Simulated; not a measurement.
# SrPt3Pb2, a composed functional: a self-consistent calculation at fixed positions

Program: an electronic-structure code (development build), plane waves with its own PAW datasets. The cell is a known structure type with other elements put in, then strained and with its atoms displaced. It was generated, and needn't be a real material.

## Input

Lengths are in Å, energies in eV and positions fractional. Keys for the starting density, mixing and convergence are left out.

```yaml
crystal:
  lattice:
    - [6.202629, -0.118975, 0.006146]
    - [-3.20435, 5.539549, -0.118588]
    - [0.004226, -0.091717, 4.318414]
  atoms:
    - { symbol: Sr, position: [0.987836, 0.96349, 0.934606] }
    - { symbol: Pt, position: [0.511984, 0.021092, 0.456295] }
    - { symbol: Pt, position: [0.482164, 0.52108, 0.531547] }
    - { symbol: Pt, position: [0.040224, 0.555072, 0.481993] }
    - { symbol: Pb, position: [0.709955, 0.350194, 0.975581] }
    - { symbol: Pb, position: [0.33067, 0.685753, 0.936431] }
kpoints:
  mp_grid: { grid: [4, 4, 4], shift: [0.0, 0.0, 0.0] }
magnetization:
  spin_polarized: false
scf:
  occupations: { method: fermi_dirac }
  lower_state_search: "off"
hamiltonian:
  pseudopotentials: { kind: paw }
  xc: { exchange: { pbe: 0.2, slater: 0.8 }, correlation: pbe }
basis:
  ecutwfc: 420
```

## Result

- Free energy: -63284.0924 eV per cell, -10547.3487 eV per atom (its zero depends on the PAW datasets)
- Energy extrapolated to zero smearing: -63284.0493 eV per cell
- Valence electrons: 92
- k-points at the start of the run: 36
- Spin: not polarised

Electrons near each atom are the smooth valence density's integral over a sphere (radii in Å: Sr 1.40, Pt 1.40, Pb 1.40). The spheres may overlap, only waves up to 11 Å⁻¹ are summed, and the values aren't ionic charges.

| Atom | Electrons |
|---|---|
| Sr 1 | 7.95 |
| Pt 2 | 16.83 |
| Pt 3 | 16.89 |
| Pt 4 | 17.01 |
| Pb 5 | 12.11 |
| Pb 6 | 12.39 |

Long-wave Fourier components of the smooth valence density, as its integral over the cell times exp(-iG·r), in electrons:

| h k l | d, Å | Re | Im |
|---|---|---|---|
| 1 -1 0 | 5.484 | -22.4 | 0.45 |
| 0 1 0 | 5.473 | -18.2 | 8.18 |
| 1 0 0 | 5.309 | -16.4 | -2.73 |
| 0 0 1 | 4.316 | -16.1 | 5.43 |
| 0 1 -1 | 3.461 | 11.1 | 1.83 |
| 1 -1 1 | 3.428 | 4.62 | 4.12 |
| 1 0 -1 | 3.382 | 8.96 | 5.33 |
| 1 -1 -1 | 3.356 | 8.80 | -8.28 |
| 0 1 1 | 3.321 | 5.35 | -6.85 |
| 1 0 1 | 3.317 | 12.0 | 4.74 |
| 1 -2 0 | 3.198 | 8.49 | -1.86 |
| 2 -1 0 | 3.100 | 8.86 | -4.82 |
| 1 1 0 | 3.094 | 10.2 | 6.19 |
| 2 -2 0 | 2.742 | 29.1 | 6.51 |

This state isn't known to be the ground state.
